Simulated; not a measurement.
# Tl6Al6F24, PBE: a self-consistent calculation at fixed positions

Program: an electronic-structure code (development build), plane waves with its own PAW datasets. The cell is a slab in vacuum. It was generated, and needn't be a real material.

## Input

Lengths are in Å, energies in eV and positions fractional. Keys for the starting density, mixing and convergence are left out.

```yaml
crystal:
  lattice:
    - [6.451054, 0.0, 0.0]
    - [-0.048965, -3.544781, 0.0]
    - [0.0, 0.0, 34.786839]
  atoms:
    - { symbol: Tl, position: [0.44732, 0.547343, 0.024937] }
    - { symbol: Tl, position: [0.521377, 0.473242, 0.131434] }
    - { symbol: Tl, position: [0.516323, 0.515439, 0.240844] }
    - { symbol: Tl, position: [0.493104, 0.514667, 0.346199] }
    - { symbol: Tl, position: [0.500201, 0.526739, 0.451695] }
    - { symbol: Tl, position: [0.500575, 0.518207, 0.558511] }
    - { symbol: Al, position: [0.999048, 0.043239, 0.075958] }
    - { symbol: Al, position: [0.002404, 0.017471, 0.187369] }
    - { symbol: Al, position: [0.999684, 0.972596, 0.292638] }
    - { symbol: Al, position: [0.002161, 0.960691, 0.397873] }
    - { symbol: Al, position: [0.009915, 0.03485, 0.507709] }
    - { symbol: Al, position: [0.995561, 0.030761, 0.607914] }
    - { symbol: F, position: [0.059266, 0.991508, 0.028082] }
    - { symbol: F, position: [0.014465, 0.028418, 0.132331] }
    - { symbol: F, position: [0.989002, 0.953598, 0.241533] }
    - { symbol: F, position: [0.025194, 0.986062, 0.34283] }
    - { symbol: F, position: [0.986642, 0.952606, 0.450097] }
    - { symbol: F, position: [0.986136, 0.026215, 0.554481] }
    - { symbol: F, position: [0.99057, 0.52573, 0.0824] }
    - { symbol: F, position: [0.985293, 0.462277, 0.187007] }
    - { symbol: F, position: [0.000575, 0.577504, 0.292179] }
    - { symbol: F, position: [0.951235, 0.588282, 0.399892] }
    - { symbol: F, position: [0.983562, 0.572575, 0.511533] }
    - { symbol: F, position: [0.012402, 0.493142, 0.612494] }
    - { symbol: F, position: [0.278368, 0.98359, 0.075568] }
    - { symbol: F, position: [0.279241, 0.033488, 0.178998] }
    - { symbol: F, position: [0.253035, 0.03666, 0.299156] }
    - { symbol: F, position: [0.303422, 0.967673, 0.402733] }
    - { symbol: F, position: [0.282757, 0.97263, 0.502676] }
    - { symbol: F, position: [0.293255, 0.031847, 0.616586] }
    - { symbol: F, position: [0.715168, 0.984387, 0.082977] }
    - { symbol: F, position: [0.717148, 0.015964, 0.187368] }
    - { symbol: F, position: [0.734728, 0.006873, 0.295136] }
    - { symbol: F, position: [0.735436, 0.042669, 0.400879] }
    - { symbol: F, position: [0.779723, 0.114401, 0.503718] }
    - { symbol: F, position: [0.723616, 0.978709, 0.609336] }
kpoints:
  mp_grid: { grid: [3, 5, 1], shift: [0.5, 0.5, 0.0] }
magnetization:
  spin_polarized: false
scf:
  occupations: { method: fermi_dirac }
  lower_state_search: "off"
hamiltonian:
  pseudopotentials: { kind: paw }
  xc: pbe
basis:
  ecutwfc: 420
```

## Result

- Free energy: -91317.3896 eV per cell, -2536.5942 eV per atom (its zero depends on the PAW datasets)
- Energy extrapolated to zero smearing: -91317.3896 eV per cell
- Valence electrons: 264
- k-points at the start of the run: 8
- Spin: not polarised

Electrons near each atom are the smooth valence density's integral over a sphere (radii in Å: Tl 1.40, Al 1.40, F 0.96). The spheres may overlap, only waves up to 11 Å⁻¹ are summed, and the values aren't ionic charges.

| Atom | Electrons |
|---|---|
| Tl 1 | 11.07 |
| Tl 2 | 11.11 |
| Tl 3 | 11.08 |
| Tl 4 | 11.10 |
| Tl 5 | 11.11 |
| Tl 6 | 11.08 |
| Al 7 | 4.66 |
| Al 8 | 4.78 |
| Al 9 | 7.68 |
| Al 10 | 6.47 |
| Al 11 | 6.81 |
| Al 12 | 4.15 |
| F 13 | 6.76 |
| F 14 | 6.78 |
| F 15 | 6.82 |
| F 16 | 6.83 |
| F 17 | 6.79 |
| F 18 | 6.88 |
| F 19 | 6.84 |
| F 20 | 6.87 |
| F 21 | 6.96 |
| F 22 | 6.97 |
| F 23 | 6.88 |
| F 24 | 6.83 |
| F 25 | 6.74 |
| F 26 | 6.74 |
| F 27 | 6.81 |
| F 28 | 6.70 |
| F 29 | 6.74 |
| F 30 | 6.67 |
| F 31 | 6.72 |
| F 32 | 6.73 |
| F 33 | 6.77 |
| F 34 | 6.77 |
| F 35 | 6.89 |
| F 36 | 6.73 |

Long-wave Fourier components of the smooth valence density, as its integral over the cell times exp(-iG·r), in electrons:

| h k l | d, Å | Re | Im |
|---|---|---|---|
| 0 0 1 | 34.787 | -52.4 | -107 |
| 0 0 2 | 17.393 | 32.6 | -38.7 |
| 0 0 3 | 11.596 | -10.6 | -4.41 |
| 0 0 4 | 8.697 | -9.19 | -33.2 |
| 0 0 5 | 6.957 | 8.57 | -9.02 |
| 1 0 0 | 6.450 | 13.8 | -0.36 |
| 1 0 1 | 6.342 | -5.19 | -12.3 |
| 1 0 -1 | 6.342 | -10.9 | -3.24 |
| 1 0 2 | 6.048 | -2.68 | -9.31 |
| 1 0 -2 | 6.048 | -0.30 | -1.18 |
| 0 0 6 | 5.798 | -9.19 | -0.92 |
| 1 0 3 | 5.637 | -6.46 | -6.24 |
| 1 0 -3 | 5.637 | 0.48 | -14.2 |
| 1 0 4 | 5.181 | -6.81 | -6.87 |

This state isn't known to be the ground state.
